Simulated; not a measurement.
# CrO4H2, r2SCAN: a self-consistent calculation at fixed positions

Program: an electronic-structure code (development build), plane waves with its own PAW datasets. The system is an isolated atom, molecule or cluster in a periodic box.

## Input

Lengths are in Å, energies in eV and positions fractional. Keys for the starting density, mixing and convergence are left out.

```yaml
crystal:
  lattice:
    - [11.024328, 0.0, 0.0]
    - [0.0, 11.655772, 0.0]
    - [0.0, 0.0, 11.047142]
  atoms:
    - { symbol: Cr, position: [0.531715797, 0.568033059, 0.472599528] }
    - { symbol: O, position: [0.557528117, 0.415270389, 0.452634029] }
    - { symbol: H, position: [0.593977445, 0.354841599, 0.50803713] }
    - { symbol: H, position: [0.563857628, 0.366787982, 0.374391216] }
    - { symbol: O, position: [0.375165963, 0.600673206, 0.435813274] }
    - { symbol: O, position: [0.624834037, 0.645158401, 0.385802656] }
    - { symbol: O, position: [0.554415262, 0.602138133, 0.625608784] }
kpoints:
  mp_grid: { grid: [1, 1, 1], shift: [0.0, 0.0, 0.0] }
magnetization:
  spin_polarized: false
scf:
  occupations: { method: cold, width: 0.0228 }
  lower_state_search: "off"
hamiltonian:
  pseudopotentials: { kind: paw }
  xc: r2scan
basis:
  ecutwfc: 500
```

## Result

- Free energy: -5684.1548 eV per cell, -812.0221 eV per atom (its zero depends on the PAW datasets)
- Energy extrapolated to zero smearing: -5684.1548 eV per cell
- Valence electrons: 40
- k-points at the start of the run: 1
- Spin: not polarised

Electrons near each atom are the smooth valence density's integral over a sphere (radii in Å: Cr 1.40, O 0.95, H 0.66). The spheres may overlap, only waves up to 11 Å⁻¹ are summed, and the values aren't ionic charges.

| Atom | Electrons |
|---|---|
| Cr 1 | 15.22 |
| O 2 | 6.00 |
| H 3 | 0.90 |
| H 4 | 0.86 |
| O 5 | 5.44 |
| O 6 | 5.56 |
| O 7 | 5.48 |

Long-wave Fourier components of the smooth valence density, as its integral over the cell times exp(-iG·r), in electrons:

| h k l | d, Å | Re | Im |
|---|---|---|---|
| 0 1 0 | 11.656 | -31.7 | 13.6 |
| 0 0 1 | 11.047 | -34.3 | -6.52 |
| 1 0 0 | 11.024 | -34.0 | 7.34 |
| 0 1 1 | 8.018 | 29.2 | -6.14 |
| 0 1 -1 | 8.018 | 25.8 | -15.4 |
| 1 1 0 | 8.009 | 25.7 | -15.9 |
| 1 -1 0 | 8.009 | 28.8 | 5.48 |
| 1 0 1 | 7.803 | 30.2 | -1.10 |
| 1 0 -1 | 7.803 | 28.5 | -10.2 |
| 1 1 1 | 6.484 | -24.0 | 9.43 |
| 1 1 -1 | 6.484 | -22.4 | 15.9 |
| 1 -1 1 | 6.484 | -24.2 | -7.85 |
| 1 -1 -1 | 6.484 | -24.8 | -1.02 |
| 0 2 0 | 5.828 | 12.4 | -19.3 |

This state isn't known to be the ground state.
